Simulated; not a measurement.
# O8K3As4, PBE: a self-consistent calculation at fixed positions

Program: an electronic-structure code (development build), plane waves with its own PAW datasets. The cell is a crystal's, with a point defect. It was generated, and needn't be a real material.

## Input

Lengths are in Å, energies in eV and positions fractional. Keys for the starting density, mixing and convergence are left out.

```yaml
crystal:
  lattice:
    - [7.01301, -0.050522, 0.047547]
    - [-0.052847, 7.234002, -0.026247]
    - [0.03585, -0.01892, 5.31081]
  atoms:
    - { symbol: O, position: [0.281684, 0.053934, 0.255584] }
    - { symbol: O, position: [0.719202, 0.953881, 0.742472] }
    - { symbol: O, position: [0.287403, 0.450181, 0.760272] }
    - { symbol: O, position: [0.719903, 0.553852, 0.243998] }
    - { symbol: K, position: [0.630048, 0.597778, 0.745777] }
    - { symbol: K, position: [0.360124, 0.084303, 0.744327] }
    - { symbol: K, position: [0.633274, 0.907492, 0.249291] }
    - { symbol: O, position: [0.263183, 0.755694, 0.01048] }
    - { symbol: O, position: [0.736326, 0.243296, 0.496637] }
    - { symbol: O, position: [0.751108, 0.24956, 0.002965] }
    - { symbol: O, position: [0.264733, 0.750857, 0.498097] }
    - { symbol: As, position: [0.143025, 0.86697, 0.25394] }
    - { symbol: As, position: [0.863919, 0.130631, 0.735781] }
    - { symbol: As, position: [0.139836, 0.621814, 0.75041] }
    - { symbol: As, position: [0.851446, 0.364536, 0.248292] }
kpoints:
  mp_grid: { grid: [3, 3, 4], shift: [0.0, 0.5, 0.5] }
magnetization:
  spin_polarized: true
scf:
  occupations: { method: fermi_dirac }
hamiltonian:
  pseudopotentials: { kind: paw }
  xc: pbe
total_charge: 1
basis:
  ecutwfc: 420
```

## Result

- Free energy: -28581.1271 eV per cell, -1905.4085 eV per atom (its zero depends on the PAW datasets)
- Energy extrapolated to zero smearing: -28581.0254 eV per cell
- Valence electrons: 134
- k-points at the start of the run: 18
- Spin: collinear
- Total spin moment of the cell: about 1.9 μB

Electrons near each atom are the smooth valence density's integral over a sphere (radii in Å: O 0.95, K 1.40, As 1.40). The spheres may overlap, only waves up to 11 Å⁻¹ are summed, and the values aren't ionic charges. The spin moments are the program's own, from other spheres that don't overlap.

| Atom | Electrons | Spin moment, μB |
|---|---|---|
| O 1 | 5.71 | 0.23 |
| O 2 | 5.81 | 0.06 |
| O 3 | 5.72 | 0.19 |
| O 4 | 5.70 | 0.25 |
| K 5 | 7.85 | 0.00 |
| K 6 | 7.86 | 0.00 |
| K 7 | 7.86 | 0.00 |
| O 8 | 5.77 | 0.09 |
| O 9 | 5.81 | 0.09 |
| O 10 | 5.84 | 0.09 |
| O 11 | 5.75 | 0.09 |
| As 12 | 15.77 | 0.02 |
| As 13 | 15.70 | 0.00 |
| As 14 | 15.33 | 0.01 |
| As 15 | 15.84 | 0.04 |

Long-wave Fourier components of the smooth valence density, as its integral over the cell times exp(-iG·r), in electrons:

| h k l | d, Å | Re | Im |
|---|---|---|---|
| 0 1 0 | 7.233 | 7.08 | 4.06 |
| 1 0 0 | 7.012 | 12.2 | 5.54 |
| 0 0 1 | 5.310 | -1.61 | 6.49 |
| 1 -1 0 | 5.071 | -38.1 | -0.39 |
| 1 1 0 | 4.999 | 30.9 | -7.84 |
| 0 1 -1 | 4.295 | -5.77 | 6.10 |
| 0 1 1 | 4.266 | 1.66 | -5.18 |
| 1 0 1 | 4.261 | 5.16 | -4.02 |
| 1 0 -1 | 4.206 | -5.21 | 2.82 |
| 1 -1 1 | 3.695 | -29.5 | 6.52 |
| 1 1 1 | 3.648 | -32.8 | -1.13 |
| 1 -1 -1 | 3.641 | 29.5 | -7.14 |
| 1 1 -1 | 3.631 | 30.9 | 0.07 |
| 0 2 0 | 3.617 | 0.58 | -6.00 |

This state isn't known to be the ground state.
